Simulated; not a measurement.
# Cd6Ce2, PBE: a self-consistent calculation at fixed positions

Program: an electronic-structure code (development build), plane waves with its own PAW datasets. The cell is a known structure type with other elements put in, at an estimated volume. It was generated, and needn't be a real material.

## Input

Lengths are in Å, energies in eV and positions fractional. Keys for the starting density, mixing and convergence are left out.

```yaml
crystal:
  lattice:
    - [3.73326718, 3.73326718, 7.46653436]
    - [7.46653436, 3.73326718, 3.73326718]
    - [3.73326718, 7.46653436, 3.73326718]
  atoms:
    - { symbol: Cd, position: [0.125, 0.125, 0.125], spin: 0.0 }
    - { symbol: Cd, position: [0.625, 0.625, 0.625], spin: 0.0 }
    - { symbol: Cd, position: [0.375, 0.375, 0.375], spin: 0.0 }
    - { symbol: Cd, position: [0.875, 0.875, 0.875], spin: 0.0 }
    - { symbol: Ce, position: [0.0, 0.0, 0.0], spin: 1.0 }
    - { symbol: Ce, position: [0.5, 0.5, 0.5], spin: -1.0 }
    - { symbol: Cd, position: [0.25, 0.25, 0.25], spin: 0.0 }
    - { symbol: Cd, position: [0.75, 0.75, 0.75], spin: 0.0 }
kpoints:
  mp_grid: { grid: [4, 4, 4], shift: [0.5, 0.5, 0.5] }
magnetization:
  spin_polarized: true
scf:
  occupations: { method: fermi_dirac }
hamiltonian:
  pseudopotentials: { kind: paw }
  xc: pbe
basis:
  ecutwfc: 420
```

## Result

- Free energy: -62679.9471 eV per cell, -7834.9934 eV per atom (its zero depends on the PAW datasets)
- Energy extrapolated to zero smearing: -62679.7198 eV per cell
- Valence electrons: 144
- k-points at the start of the run: 10
- Spin: collinear
- Total spin moment of the cell: about 0.0 μB

Electrons near each atom are the smooth valence density's integral over a sphere (radii in Å: Cd 1.40, Ce 1.40). The spheres may overlap, only waves up to 11 Å⁻¹ are summed, and the values aren't ionic charges. The spin moments are the program's own, from other spheres that don't overlap.

| Atom | Electrons | Spin moment, μB |
|---|---|---|
| Cd 1 | 18.76 | 0.00 |
| Cd 2 | 18.76 | 0.00 |
| Cd 3 | 18.76 | 0.00 |
| Cd 4 | 18.76 | 0.00 |
| Ce 5 | 9.32 | 0.92 |
| Ce 6 | 9.32 | -0.92 |
| Cd 7 | 18.65 | 0.00 |
| Cd 8 | 18.65 | 0.00 |

Long-wave Fourier components of the smooth valence density, as its integral over the cell times exp(-iG·r), in electrons:

| h k l | d, Å | Re | Im |
|---|---|---|---|
| 2 2 2 | 4.311 | -18.1 | 0.00 |
| 0 1 1 | 4.311 | -18.1 | 0.00 |
| 1 0 1 | 4.311 | -18.1 | 0.00 |
| 1 1 0 | 4.311 | -18.1 | 0.00 |
| 1 2 1 | 3.733 | -18.2 | 0.00 |
| 2 1 1 | 3.733 | -18.2 | 0.00 |
| 1 1 2 | 3.733 | -18.2 | 0.00 |
| 2 3 3 | 2.640 | 80.4 | 0.00 |
| 3 3 2 | 2.640 | 80.4 | 0.00 |
| 0 1 -1 | 2.640 | 80.4 | 0.00 |
| 1 -1 0 | 2.640 | 80.4 | 0.00 |
| 3 2 3 | 2.640 | 80.4 | 0.00 |
| 1 0 -1 | 2.640 | 80.4 | 0.00 |
| 3 4 3 | 2.251 | -16.2 | 0.00 |

This state isn't known to be the ground state. An open f shell has many self-consistent states, and a run often ends in a higher one.
